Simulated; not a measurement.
# O8RhW2Li2, a composed functional: a self-consistent calculation at fixed positions

Program: an electronic-structure code (development build), plane waves with its own PAW datasets. The cell is a known structure type with other elements put in, at an estimated volume. It was generated, and needn't be a real material.

## Input

Lengths are in Å, energies in eV and positions fractional. Keys for the starting density, mixing and convergence are left out.

```yaml
crystal:
  lattice:
    - [5.015086, 0.0, 0.0]
    - [2.470851, 5.184263, 0.0]
    - [-0.152721, 2.264482, 5.547795]
  atoms:
    - { symbol: O, position: [0.033, 0.2413, 0.9237] }
    - { symbol: O, position: [0.967, 0.7587, 0.0763] }
    - { symbol: Rh, position: [0.5, 0.0, 0.0] }
    - { symbol: W, position: [0.7374, 0.5335, 0.6644] }
    - { symbol: W, position: [0.2626, 0.4665, 0.3356] }
    - { symbol: O, position: [0.5492, 0.2783, 0.6668] }
    - { symbol: O, position: [0.4508, 0.7217, 0.3332] }
    - { symbol: O, position: [0.9554, 0.726, 0.5409] }
    - { symbol: O, position: [0.0446, 0.274, 0.4591] }
    - { symbol: O, position: [0.4868, 0.7506, 0.8065] }
    - { symbol: O, position: [0.5132, 0.2494, 0.1935] }
    - { symbol: Li, position: [0.977, 0.074, 0.257] }
    - { symbol: Li, position: [0.023, 0.926, 0.743] }
kpoints:
  mp_grid: { grid: [4, 4, 3], shift: [0.5, 0.5, 0.5] }
magnetization:
  spin_polarized: false
scf:
  occupations: { method: gaussian, width: 0.2303 }
  lower_state_search: "off"
hamiltonian:
  pseudopotentials: { kind: paw }
  xc: { exchange: r2scan, correlation: pbesol }
basis:
  ecutwfc: 500
```

## Result

- Free energy: -32219.6036 eV per cell, -2478.4310 eV per atom (its zero depends on the PAW datasets)
- Energy extrapolated to zero smearing: -32219.5514 eV per cell
- Valence electrons: 99
- k-points at the start of the run: 24
- Spin: not polarised

Electrons near each atom are the smooth valence density's integral over a sphere (radii in Å: O 0.95, Rh 1.40, W 1.40, Li 1.40). The spheres may overlap, only waves up to 11 Å⁻¹ are summed, and the values aren't ionic charges.

| Atom | Electrons |
|---|---|
| O 1 | 5.79 |
| O 2 | 5.79 |
| Rh 3 | 16.11 |
| W 4 | 13.23 |
| W 5 | 13.23 |
| O 6 | 5.77 |
| O 7 | 5.77 |
| O 8 | 5.79 |
| O 9 | 5.79 |
| O 10 | 5.78 |
| O 11 | 5.78 |
| Li 12 | 3.22 |
| Li 13 | 3.22 |

Long-wave Fourier components of the smooth valence density, as its integral over the cell times exp(-iG·r), in electrons:

| h k l | d, Å | Re | Im |
|---|---|---|---|
| 0 0 1 | 5.548 | 0.44 | 0.00 |
| 0 1 0 | 4.800 | -5.01 | 0.00 |
| 0 1 1 | 4.588 | 22.1 | 0.00 |
| 1 1 0 | 4.449 | -12.0 | 0.00 |
| 1 0 0 | 4.439 | -10.5 | 0.00 |
| 1 0 -1 | 3.855 | 4.96 | 0.00 |
| 1 1 1 | 3.764 | 6.82 | 0.00 |
| 1 1 -1 | 3.237 | -25.2 | 0.00 |
| 1 0 1 | 3.175 | -23.7 | 0.00 |
| 0 1 -1 | 3.097 | 23.7 | 0.00 |
| 0 1 2 | 2.929 | 14.5 | 0.00 |
| 1 -1 -1 | 2.818 | -21.6 | 0.00 |
| 1 2 1 | 2.787 | -21.6 | 0.00 |
| 0 0 2 | 2.774 | 1.75 | 0.00 |

This state isn't known to be the ground state.
